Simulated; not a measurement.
# Au2Cs2Cl6, r2SCAN: a self-consistent calculation at fixed positions

Program: an electronic-structure code (development build), plane waves with its own PAW datasets. The cell is strained, with displaced atoms. It was generated, and needn't be a real material.

## Input

Lengths are in Å, energies in eV and positions fractional. Keys for the starting density, mixing and convergence are left out.

```yaml
crystal:
  lattice:
    - [-0.04454, 6.907877, -0.015973]
    - [7.009394, -0.04454, 0.037853]
    - [3.4549, 3.443284, -5.026774]
  atoms:
    - { symbol: Au, position: [0.498899, 0.502494, 0.011032] }
    - { symbol: Au, position: [0.003527, 0.010949, 0.987477] }
    - { symbol: Cs, position: [0.74415, 0.246536, 0.502076] }
    - { symbol: Cs, position: [0.242448, 0.746875, 0.500548] }
    - { symbol: Cl, position: [0.227824, 0.235406, 0.007873] }
    - { symbol: Cl, position: [0.242545, 0.78193, 0.001724] }
    - { symbol: Cl, position: [0.751072, 0.764871, 0.99978] }
    - { symbol: Cl, position: [0.767118, 0.235707, 0.002004] }
    - { symbol: Cl, position: [0.721232, 0.72485, 0.545733] }
    - { symbol: Cl, position: [0.272767, 0.280433, 0.464333] }
kpoints:
  mp_grid: { grid: [3, 3, 4], shift: [0.0, 0.0, 0.0] }
magnetization:
  spin_polarized: false
scf:
  occupations: { method: cold, width: 0.0139 }
  lower_state_search: "off"
hamiltonian:
  pseudopotentials: { kind: paw }
  xc: r2scan
basis:
  ecutwfc: 500
```

## Result

- Free energy: -44211.4054 eV per cell, -4421.1405 eV per atom (its zero depends on the PAW datasets)
- Energy extrapolated to zero smearing: -44211.4054 eV per cell
- Valence electrons: 98
- k-points at the start of the run: 19
- Spin: not polarised

Electrons near each atom are the smooth valence density's integral over a sphere (radii in Å: Au 1.40, Cs 1.40, Cl 1.28). The spheres may overlap, only waves up to 11 Å⁻¹ are summed, and the values aren't ionic charges.

| Atom | Electrons |
|---|---|
| Au 1 | 17.97 |
| Au 2 | 18.09 |
| Cs 3 | 6.71 |
| Cs 4 | 6.71 |
| Cl 5 | 6.32 |
| Cl 6 | 6.32 |
| Cl 7 | 6.32 |
| Cl 8 | 6.34 |
| Cl 9 | 6.31 |
| Cl 10 | 6.36 |

Long-wave Fourier components of the smooth valence density, as the integral over the cell of the density times exp(-iG·r), in electrons:

| h k l | d, Å | Re | Im |
|---|---|---|---|
| 0 1 0 | 5.783 | 0.67 | -0.91 |
| 0 1 1 | 5.724 | 1.57 | 1.44 |
| 1 0 1 | 5.709 | 0.20 | 1.90 |
| 1 0 0 | 5.685 | -0.12 | -0.47 |
| 0 0 1 | 5.037 | 30.9 | 0.18 |
| 1 -1 0 | 4.951 | 30.8 | 1.68 |
| 1 1 1 | 4.889 | 30.5 | -3.83 |
| 1 -1 1 | 3.551 | 26.1 | 1.35 |
| 1 1 0 | 3.516 | 26.0 | -2.09 |
| 1 -1 -1 | 3.512 | 25.9 | 0.93 |
| 0 2 1 | 3.504 | 26.0 | -1.17 |
| 1 1 2 | 3.501 | 25.4 | -1.25 |
| 2 0 1 | 3.454 | 25.4 | 0.06 |
| 0 1 -1 | 3.041 | 4.66 | -2.35 |

This state isn't known to be the ground state.
